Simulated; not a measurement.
# HgO2K2, PBE: a self-consistent calculation at fixed positions

Program: an electronic-structure code (development build), plane waves with its own PAW datasets. The cell is strained, with displaced atoms. It was generated, and needn't be a real material.

## Input

Lengths are in Å, energies in eV and positions fractional. Keys for the starting density, mixing and convergence are left out.

```yaml
crystal:
  lattice:
    - [0.014232, 4.026424, -0.018283]
    - [4.047746, 0.014232, -0.03755]
    - [2.097918, 2.052916, -7.108298]
  atoms:
    - { symbol: Hg, position: [0.005452, 0.047042, 0.988799] }
    - { symbol: O, position: [0.106044, 0.148603, 0.731622] }
    - { symbol: O, position: [0.854275, 0.850307, 0.270698] }
    - { symbol: K, position: [0.28684, 0.34295, 0.367572] }
    - { symbol: K, position: [0.665057, 0.632628, 0.672845] }
kpoints:
  mp_grid: { grid: [5, 5, 3], shift: [0.5, 0.5, 0.5] }
magnetization:
  spin_polarized: false
scf:
  occupations: { method: fermi_dirac }
  lower_state_search: "off"
hamiltonian:
  pseudopotentials: { kind: paw }
  xc: pbe
basis:
  ecutwfc: 420
```

## Result

- Free energy: -18023.8560 eV per cell, -3604.7712 eV per atom (its zero depends on the PAW datasets)
- Energy extrapolated to zero smearing: -18023.8560 eV per cell
- Valence electrons: 50
- k-points at the start of the run: 38
- Spin: not polarised

Electrons near each atom are the smooth valence density's integral over a sphere (radii in Å: Hg 1.40, O 0.95, K 1.40). The spheres may overlap, only waves up to 11 Å⁻¹ are summed, and the values aren't ionic charges.

| Atom | Electrons |
|---|---|
| Hg 1 | 19.06 |
| O 2 | 5.70 |
| O 3 | 5.56 |
| K 4 | 7.86 |
| K 5 | 7.86 |

Long-wave Fourier components of the smooth valence density, as the integral over the cell of the density times exp(-iG·r), in electrons:

| h k l | d, Å | Re | Im |
|---|---|---|---|
| 0 0 1 | 7.079 | 7.68 | 2.35 |
| 0 1 1 | 3.911 | 18.5 | -3.18 |
| 1 0 1 | 3.882 | 14.5 | 1.13 |
| 0 1 0 | 3.872 | 12.8 | -4.88 |
| 1 0 0 | 3.864 | 17.5 | -0.30 |
| 0 0 2 | 3.540 | 0.17 | 3.10 |
| 0 1 2 | 3.101 | 15.2 | -3.66 |
| 1 0 2 | 3.077 | 15.1 | -0.60 |
| 1 0 -1 | 3.050 | 14.9 | 0.47 |
| 0 1 -1 | 3.044 | 13.8 | -2.53 |
| 1 1 1 | 2.864 | 29.8 | -1.06 |
| 1 -1 0 | 2.845 | 29.2 | 4.80 |
| 1 1 2 | 2.674 | 4.38 | -2.00 |
| 1 -1 -1 | 2.646 | 4.20 | 0.69 |

This state isn't known to be the ground state.
